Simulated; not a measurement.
# SnRb2I6, LDA with spin-orbit coupling: a self-consistent calculation at fixed positions

Program: an electronic-structure code (development build), plane waves with its own PAW datasets. The cell is strained, with displaced atoms. It was generated, and needn't be a real material.

## Input

Lengths are in Å, energies in eV and positions fractional. Keys for the starting density, mixing and convergence are left out.

```yaml
crystal:
  lattice:
    - [0.144434, 5.888855, 5.893496]
    - [5.701251, 0.139652, 5.898278]
    - [5.80495, 5.997335, 0.035954]
  atoms:
    - { symbol: Sn, position: [0.005252, 0.003837, 0.989069] }
    - { symbol: Rb, position: [0.252707, 0.26057, 0.251508] }
    - { symbol: Rb, position: [0.761821, 0.742089, 0.749777] }
    - { symbol: I, position: [0.751106, 0.245389, 0.253704] }
    - { symbol: I, position: [0.249072, 0.743653, 0.254101] }
    - { symbol: I, position: [0.223233, 0.761638, 0.76648] }
    - { symbol: I, position: [0.75925, 0.231839, 0.741154] }
    - { symbol: I, position: [0.251497, 0.242406, 0.758417] }
    - { symbol: I, position: [0.771722, 0.75331, 0.241957] }
kpoints:
  mp_grid: { grid: [3, 3, 3], shift: [0.0, 0.5, 0.5] }
magnetization:
  noncollinear: true
  spin_orbit: true
scf:
  occupations: { method: fermi_dirac, width: 0.0615 }
hamiltonian:
  pseudopotentials: { kind: paw_fr }
  xc: lda
basis:
  ecutwfc: 420
```

## Result

- Free energy: -56384.1269 eV per cell, -6264.9030 eV per atom (its zero depends on the PAW datasets)
- Energy extrapolated to zero smearing: -56384.1246 eV per cell
- Valence electrons: 134
- k-points at the start of the run: 14
- Spin: spinor wavefunctions, with every site's spin moment under 0.01 μB

Electrons near each atom are the smooth valence density's integral over a sphere (radii in Å: Sn 1.40, Rb 1.40, I 1.40). The spheres may overlap, only waves up to 11 Å⁻¹ are summed, and the values aren't ionic charges.

| Atom | Electrons |
|---|---|
| Sn 1 | 12.21 |
| Rb 2 | 7.41 |
| Rb 3 | 7.41 |
| I 4 | 15.07 |
| I 5 | 15.08 |
| I 6 | 15.13 |
| I 7 | 15.08 |
| I 8 | 15.08 |
| I 9 | 15.10 |

Long-wave Fourier components of the smooth valence density, as the integral over the cell of the density times exp(-iG·r), in electrons:

| h k l | d, Å | Re | Im |
|---|---|---|---|
| 1 1 1 | 6.831 | 12.9 | -0.08 |
| 0 0 1 | 6.775 | 13.6 | 0.66 |
| 0 1 0 | 6.613 | 15.0 | -0.19 |
| 1 0 0 | 6.605 | 18.0 | -0.34 |
| 1 1 0 | 5.878 | 27.0 | 5.01 |
| 1 0 1 | 5.869 | 26.8 | -0.22 |
| 0 1 1 | 5.677 | 26.8 | 6.15 |
| 1 1 2 | 4.171 | -3.95 | -1.78 |
| 2 1 1 | 4.164 | -3.92 | 2.85 |
| 0 1 -1 | 4.143 | -4.04 | -1.90 |
| 1 2 1 | 4.097 | -4.30 | 4.54 |
| 1 0 -1 | 4.069 | -3.47 | -4.29 |
| 1 -1 0 | 3.996 | -3.62 | -2.59 |
| 2 1 2 | 3.579 | 10.7 | 0.31 |

This state isn't known to be the ground state.
